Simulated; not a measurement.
# Hg7O4Cl4, r2SCAN: a self-consistent calculation at fixed positions

Program: an electronic-structure code (development build), plane waves with its own PAW datasets. The cell is a crystal's, with a point defect. It was generated, and needn't be a real material.

## Input

Lengths are in Å, energies in eV and positions fractional. Keys for the starting density, mixing and convergence are left out.

```yaml
crystal:
  lattice:
    - [0.002828, 5.775357, -0.006217]
    - [2.080642, -2.892529, 5.375842]
    - [7.25436, 0.009515, -5.235153]
  atoms:
    - { symbol: Hg, position: [0.002179, 0.505568, 0.999563] }
    - { symbol: Hg, position: [0.593371, 0.998461, 0.743159] }
    - { symbol: Hg, position: [0.405495, 0.998657, 0.249516] }
    - { symbol: O, position: [0.742671, 0.169668, 0.96457] }
    - { symbol: O, position: [0.56964, 0.841552, 0.540164] }
    - { symbol: O, position: [0.266847, 0.832322, 0.034] }
    - { symbol: O, position: [0.424522, 0.166021, 0.460811] }
    - { symbol: Cl, position: [0.486585, 0.381525, 0.148053] }
    - { symbol: Cl, position: [0.096161, 0.62955, 0.357431] }
    - { symbol: Cl, position: [0.52345, 0.620028, 0.858892] }
    - { symbol: Cl, position: [0.903084, 0.375681, 0.644854] }
    - { symbol: Hg, position: [0.248457, 0.0838, 0.887629] }
    - { symbol: Hg, position: [0.134782, 0.903751, 0.605827] }
    - { symbol: Hg, position: [0.751635, 0.901177, 0.106793] }
    - { symbol: Hg, position: [0.841241, 0.096446, 0.38862] }
kpoints:
  mp_grid: { grid: [4, 3, 2], shift: [0.5, 0.0, 0.5] }
magnetization:
  spin_polarized: false
scf:
  occupations: { method: fermi_dirac }
  lower_state_search: "off"
hamiltonian:
  pseudopotentials: { kind: paw }
  xc: r2scan
basis:
  ecutwfc: 500
```

## Result

- Free energy: -103392.2049 eV per cell, -6892.8137 eV per atom (its zero depends on the PAW datasets)
- Energy extrapolated to zero smearing: -103392.0659 eV per cell
- Valence electrons: 192
- k-points at the start of the run: 12
- Spin: not polarised

Electrons near each atom are the smooth valence density's integral over a sphere (radii in Å: Hg 1.40, O 0.95, Cl 1.28). The spheres may overlap, only waves up to 11 Å⁻¹ are summed, and the values aren't ionic charges.

| Atom | Electrons |
|---|---|
| Hg 1 | 18.92 |
| Hg 2 | 19.20 |
| Hg 3 | 19.15 |
| O 4 | 5.72 |
| O 5 | 5.62 |
| O 6 | 5.77 |
| O 7 | 5.54 |
| Cl 8 | 6.22 |
| Cl 9 | 6.23 |
| Cl 10 | 6.24 |
| Cl 11 | 6.23 |
| Hg 12 | 18.68 |
| Hg 13 | 18.64 |
| Hg 14 | 18.70 |
| Hg 15 | 18.67 |

Long-wave Fourier components of the smooth valence density, as its integral over the cell times exp(-iG·r), in electrons:

| h k l | d, Å | Re | Im |
|---|---|---|---|
| 0 0 1 | 8.656 | 17.7 | 0.00 |
| 0 1 0 | 5.575 | 68.6 | 2.22 |
| 0 1 -1 | 5.341 | -17.2 | 1.17 |
| 1 -1 0 | 5.131 | -37.3 | -1.21 |
| 1 0 0 | 5.126 | -3.37 | 1.41 |
| 1 -1 1 | 4.661 | 9.54 | 0.36 |
| 1 0 -1 | 4.650 | -11.1 | -1.84 |
| 0 0 2 | 4.328 | 10.6 | -0.74 |
| 0 1 1 | 4.226 | -16.6 | 2.15 |
| 1 0 1 | 4.204 | 8.51 | 0.49 |
| 1 -1 -1 | 4.202 | -9.42 | -1.22 |
| 0 1 -2 | 3.934 | -50.1 | 2.23 |
| 1 -1 2 | 3.519 | -0.29 | -1.97 |
| 1 0 -2 | 3.511 | 24.4 | 0.33 |

This state isn't known to be the ground state.
